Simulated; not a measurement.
# Y2Cd2, a composed functional: a self-consistent calculation at fixed positions

Program: an electronic-structure code (development build), plane waves with its own PAW datasets. The cell is strained, with displaced atoms. It was generated, and needn't be a real material.

## Input

Lengths are in Å, energies in eV and positions fractional. Keys for the starting density, mixing and convergence are left out.

```yaml
crystal:
  lattice:
    - [3.703127, 0.09414, -3.768838]
    - [0.009839, 3.806157, -0.084301]
    - [3.726393, -0.074461, 3.792104]
  atoms:
    - { symbol: "Y", position: [0.025935, 0.530549, 0.499158] }
    - { symbol: "Y", position: [0.498634, 0.511419, 0.03969] }
    - { symbol: Cd, position: [0.992497, 0.015256, 0.04115] }
    - { symbol: Cd, position: [0.474146, 0.945584, 0.498238] }
kpoints:
  mp_grid: { grid: [2, 3, 2], shift: [0, 0, 0] }
magnetization:
  spin_polarized: false
scf:
  occupations: { method: fermi_dirac }
hamiltonian:
  pseudopotentials: { kind: paw }
  xc: { preset: r2scan0, exx: 0.377 }
basis:
  ecutwfc: 500
```

## Result

The hybrid ran on the mesh above. Its free energy and density were then corrected to a 4×5×4 mesh, by adding the change that an r2SCAN run showed between the two meshes.

- Free energy: -24255.0040 eV per cell, -6063.7510 eV per atom (its zero depends on the PAW datasets)
- Valence electrons: 62
- k-points at the start of the run: 8
- Spin: not polarised

Electrons near each atom are the smooth valence density's integral over a sphere (radii in Å: Y 1.40, Cd 1.40). The spheres may overlap, only waves up to 11 Å⁻¹ are summed, and the values aren't ionic charges.

| Atom | Electrons |
|---|---|
| Y 1 | 8.72 |
| Y 2 | 8.71 |
| Cd 3 | 18.85 |
| Cd 4 | 18.89 |

Long-wave Fourier components of the smooth valence density, as the integral over the cell of the density times exp(-iG·r), in electrons:

| h k l | d, Å | Re | Im |
|---|---|---|---|
| 0 0 1 | 5.314 | -0.84 | -6.78 |
| 1 0 0 | 5.280 | 0.09 | -3.44 |
| 0 1 0 | 3.803 | 17.0 | 5.45 |
| 1 0 -1 | 3.778 | 17.3 | 6.43 |
| 1 0 1 | 3.715 | 17.6 | 1.97 |
| 1 1 0 | 3.139 | 2.06 | -5.88 |
| 0 1 -1 | 3.134 | 0.55 | -4.29 |
| 0 1 1 | 3.054 | 0.20 | -8.78 |
| 1 -1 0 | 3.036 | 0.05 | 4.64 |
| 1 1 -1 | 2.742 | 32.1 | 7.85 |
| 1 1 1 | 2.665 | 30.8 | -0.53 |
| 0 0 2 | 2.657 | 31.3 | -7.87 |
| 1 -1 1 | 2.650 | 33.0 | -4.05 |
| 2 0 0 | 2.640 | 32.3 | 3.73 |

This state isn't known to be the ground state.
